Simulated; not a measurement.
# Ag4Na2, PBE: a self-consistent calculation at fixed positions

Program: an electronic-structure code (development build), plane waves with its own PAW datasets. The cell is strained, with displaced atoms. It was generated, and needn't be a real material.

## Input

Lengths are in Å, energies in eV and positions fractional. Keys for the starting density, mixing and convergence are left out.

```yaml
crystal:
  lattice:
    - [-0.001876, 3.990938, 4.116393]
    - [3.91446, 0.022008, 4.092509]
    - [3.905203, 3.957797, 0.031265]
  atoms:
    - { symbol: Ag, position: [0.628053, 0.662764, 0.601325] }
    - { symbol: Ag, position: [0.125354, 0.614487, 0.662577] }
    - { symbol: Ag, position: [0.607475, 0.637062, 0.131704] }
    - { symbol: Ag, position: [0.628768, 0.121455, 0.643354] }
    - { symbol: Na, position: [0.018749, 0.003881, 0.99334] }
    - { symbol: Na, position: [0.217441, 0.260435, 0.264185] }
kpoints:
  mp_grid: { grid: [4, 4, 4], shift: [0.0, 0.5, 0.5] }
magnetization:
  spin_polarized: false
scf:
  occupations: { method: gaussian, width: 0.104 }
  lower_state_search: "off"
hamiltonian:
  pseudopotentials: { kind: paw }
  xc: pbe
basis:
  ecutwfc: 420
```

## Result

- Free energy: -33335.4399 eV per cell, -5555.9067 eV per atom (its zero depends on the PAW datasets)
- Energy extrapolated to zero smearing: -33335.4340 eV per cell
- Valence electrons: 94
- k-points at the start of the run: 32
- Spin: not polarised

Electrons near each atom are the smooth valence density's integral over a sphere (radii in Å: Ag 1.40, Na 1.40). The spheres may overlap, only waves up to 11 Å⁻¹ are summed, and the values aren't ionic charges.

| Atom | Electrons |
|---|---|
| Ag 1 | 18.07 |
| Ag 2 | 18.07 |
| Ag 3 | 18.08 |
| Ag 4 | 18.08 |
| Na 5 | 8.29 |
| Na 6 | 8.29 |

Long-wave Fourier components of the smooth valence density, as its integral over the cell times exp(-iG·r), in electrons:

| h k l | d, Å | Re | Im |
|---|---|---|---|
| 1 0 0 | 4.624 | -13.9 | 13.1 |
| 1 1 1 | 4.621 | -17.1 | -13.2 |
| 0 1 0 | 4.589 | -11.8 | 17.1 |
| 0 0 1 | 4.574 | -13.1 | 16.3 |
| 1 1 0 | 4.088 | -4.26 | -1.60 |
| 1 0 1 | 3.963 | 2.40 | -1.59 |
| 0 1 1 | 3.911 | -0.61 | 1.35 |
| 2 1 1 | 2.865 | 12.8 | 3.42 |
| 1 2 1 | 2.829 | 13.6 | 2.01 |
| 0 1 -1 | 2.826 | 11.6 | -2.48 |
| 1 0 -1 | 2.823 | 12.8 | -4.67 |
| 1 -1 0 | 2.788 | 12.2 | 7.25 |
| 1 1 2 | 2.780 | 11.6 | -7.97 |
| 2 2 1 | 2.458 | 16.9 | -26.4 |

This state isn't known to be the ground state.
